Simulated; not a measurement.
# Fe2N4C2, r2SCAN: a self-consistent calculation at fixed positions

Program: an electronic-structure code (development build), plane waves with its own PAW datasets. The cell matches entry 7054164 of the Crystallography Open Database, at 1.019 times its volume per atom.

## Input

Lengths are in Å, energies in eV and positions fractional. Keys for the starting density, mixing and convergence are left out.

```yaml
crystal:
  lattice:
    - [3.28955914, 0.0, 0.0]
    - [-1.64477957, 2.84884134, 0.0]
    - [0.0, 0.0, 9.46021217]
  atoms:
    - { symbol: Fe, position: [0.0, 0.0, 0.5] }
    - { symbol: Fe, position: [0.0, 0.0, 0.0] }
    - { symbol: "N", position: [0.6667, 0.3333, 0.3795] }
    - { symbol: "N", position: [0.3334, 0.6667, 0.8795] }
    - { symbol: "N", position: [0.6667, 0.3333, 0.1205] }
    - { symbol: "N", position: [0.3333, 0.6666, 0.6205] }
    - { symbol: C, position: [0.6667, 0.3333, 0.25] }
    - { symbol: C, position: [0.3334, 0.6667, 0.75] }
kpoints:
  mp_grid: { grid: [6, 6, 2], shift: [0.0, 0.0, 0.0] }
magnetization:
  spin_polarized: false
scf:
  occupations: { method: fermi_dirac, width: 0.05 }
  lower_state_search: "off"
hamiltonian:
  pseudopotentials: { kind: paw }
  xc: r2scan
basis:
  ecutwfc: 500
```

## Result

- Free energy: -11010.8966 eV per cell, -1376.3621 eV per atom (its zero depends on the PAW datasets)
- Energy extrapolated to zero smearing: -11010.8963 eV per cell
- Valence electrons: 60
- k-points at the start of the run: 40
- Spin: not polarised

Electrons near each atom are the smooth valence density's integral over a sphere (radii in Å: Fe 1.40, N 1.02, C 1.06). The spheres may overlap, only waves up to 11 Å⁻¹ are summed, and the values aren't ionic charges.

| Atom | Electrons |
|---|---|
| Fe 1 | 15.37 |
| Fe 2 | 15.37 |
| N 3 | 5.35 |
| N 4 | 5.35 |
| N 5 | 5.35 |
| N 6 | 5.35 |
| C 7 | 5.23 |
| C 8 | 5.23 |

Long-wave Fourier components of the smooth valence density, as the integral over the cell of the density times exp(-iG·r), in electrons:

| h k l | d, Å | Re | Im |
|---|---|---|---|
| 0 0 2 | 4.730 | 22.4 | 0.00 |
| 1 0 0 | 2.849 | 13.6 | 0.00 |
| 1 -1 0 | 2.849 | 13.6 | 0.00 |
| 0 1 0 | 2.849 | 13.6 | 0.00 |
| 1 0 1 | 2.728 | 10.7 | 0.00 |
| 1 0 -1 | 2.728 | -10.8 | 0.00 |
| 1 -1 1 | 2.728 | -10.7 | 0.00 |
| 1 -1 -1 | 2.728 | 10.8 | 0.00 |
| 0 1 1 | 2.728 | -10.7 | 0.00 |
| 0 1 -1 | 2.728 | 10.8 | 0.00 |
| 1 0 2 | 2.440 | 21.3 | 0.00 |
| 1 0 -2 | 2.440 | 21.3 | 0.00 |
| 1 -1 2 | 2.440 | 21.3 | 0.00 |
| 1 -1 -2 | 2.440 | 21.3 | 0.00 |

This state isn't known to be the ground state. Spin polarisation was switched off, and a magnetic state may lie much lower.
